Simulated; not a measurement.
# Rb4AsO8Li2, r2SCAN: a self-consistent calculation at fixed positions

Program: an electronic-structure code (development build), plane waves with its own PAW datasets. The cell is a crystal's, with a point defect. It was generated, and needn't be a real material.

## Input

Lengths are in Å, energies in eV and positions fractional. Keys for the starting density, mixing and convergence are left out.

```yaml
crystal:
  lattice:
    - [5.959926, 0.033006, 0.019643]
    - [2.946761, -5.86127, 0.004369]
    - [-0.026739, -0.007379, -8.152841]
  atoms:
    - { symbol: Rb, position: [0.39771, 0.200044, 0.995163] }
    - { symbol: Rb, position: [0.583368, 0.794732, 0.492468] }
    - { symbol: As, position: [0.31278, 0.36774, 0.556899] }
    - { symbol: O, position: [0.175597, 0.680105, 0.509561] }
    - { symbol: O, position: [0.81573, 0.307468, 0.041125] }
    - { symbol: Rb, position: [0.932567, 0.123339, 0.339092] }
    - { symbol: Rb, position: [0.028929, 0.912156, 0.846755] }
    - { symbol: O, position: [0.35531, 0.274407, 0.335053] }
    - { symbol: O, position: [0.648344, 0.714168, 0.871366] }
    - { symbol: Li, position: [0.787734, 0.431391, 0.776036] }
    - { symbol: Li, position: [0.225696, 0.558467, 0.266389] }
    - { symbol: O, position: [0.140005, 0.270665, 0.664717] }
    - { symbol: O, position: [0.875813, 0.698597, 0.147287] }
    - { symbol: O, position: [0.582898, 0.271137, 0.652099] }
    - { symbol: O, position: [0.399419, 0.734934, 0.163555] }
kpoints:
  mp_grid: { grid: [4, 3, 3], shift: [0.5, 0.5, 0.0] }
magnetization:
  spin_polarized: false
scf:
  occupations: { method: fermi_dirac }
hamiltonian:
  pseudopotentials: { kind: paw }
  xc: r2scan
basis:
  ecutwfc: 500
```

## Result

- Free energy: -22928.3234 eV per cell, -1528.5549 eV per atom (its zero depends on the PAW datasets)
- Energy extrapolated to zero smearing: -22928.0240 eV per cell
- Valence electrons: 105
- k-points at the start of the run: 18
- Spin: not polarised

Electrons near each atom are the smooth valence density's integral over a sphere (radii in Å: Rb 1.40, As 1.40, O 0.95, Li 1.40). The spheres may overlap, only waves up to 11 Å⁻¹ are summed, and the values aren't ionic charges.

| Atom | Electrons |
|---|---|
| Rb 1 | 7.47 |
| Rb 2 | 7.46 |
| As 3 | 16.09 |
| O 4 | 5.61 |
| O 5 | 5.31 |
| Rb 6 | 7.47 |
| Rb 7 | 7.46 |
| O 8 | 5.65 |
| O 9 | 5.31 |
| Li 10 | 3.23 |
| Li 11 | 3.73 |
| O 12 | 5.76 |
| O 13 | 5.24 |
| O 14 | 5.82 |
| O 15 | 5.26 |

Long-wave Fourier components of the smooth valence density, as its integral over the cell times exp(-iG·r), in electrons:

| h k l | d, Å | Re | Im |
|---|---|---|---|
| 0 0 1 | 8.153 | -11.4 | 2.58 |
| 0 1 0 | 5.878 | -8.53 | -11.5 |
| 1 0 0 | 5.340 | -6.29 | -11.6 |
| 1 1 0 | 5.292 | -4.76 | 11.0 |
| 0 1 1 | 4.772 | 14.6 | 7.33 |
| 0 1 -1 | 4.764 | 1.33 | 10.1 |
| 1 0 -1 | 4.481 | 6.10 | 19.3 |
| 1 0 1 | 4.453 | 4.41 | 17.1 |
| 1 1 -1 | 4.449 | 4.26 | -12.5 |
| 1 1 1 | 4.428 | 2.85 | -17.5 |
| 0 0 2 | 4.076 | 10.2 | -7.55 |
| 0 1 2 | 3.352 | -10.6 | 11.1 |
| 0 1 -2 | 3.347 | 2.96 | -15.0 |
| 1 -1 0 | 3.291 | 15.3 | 3.55 |

This state isn't known to be the ground state.
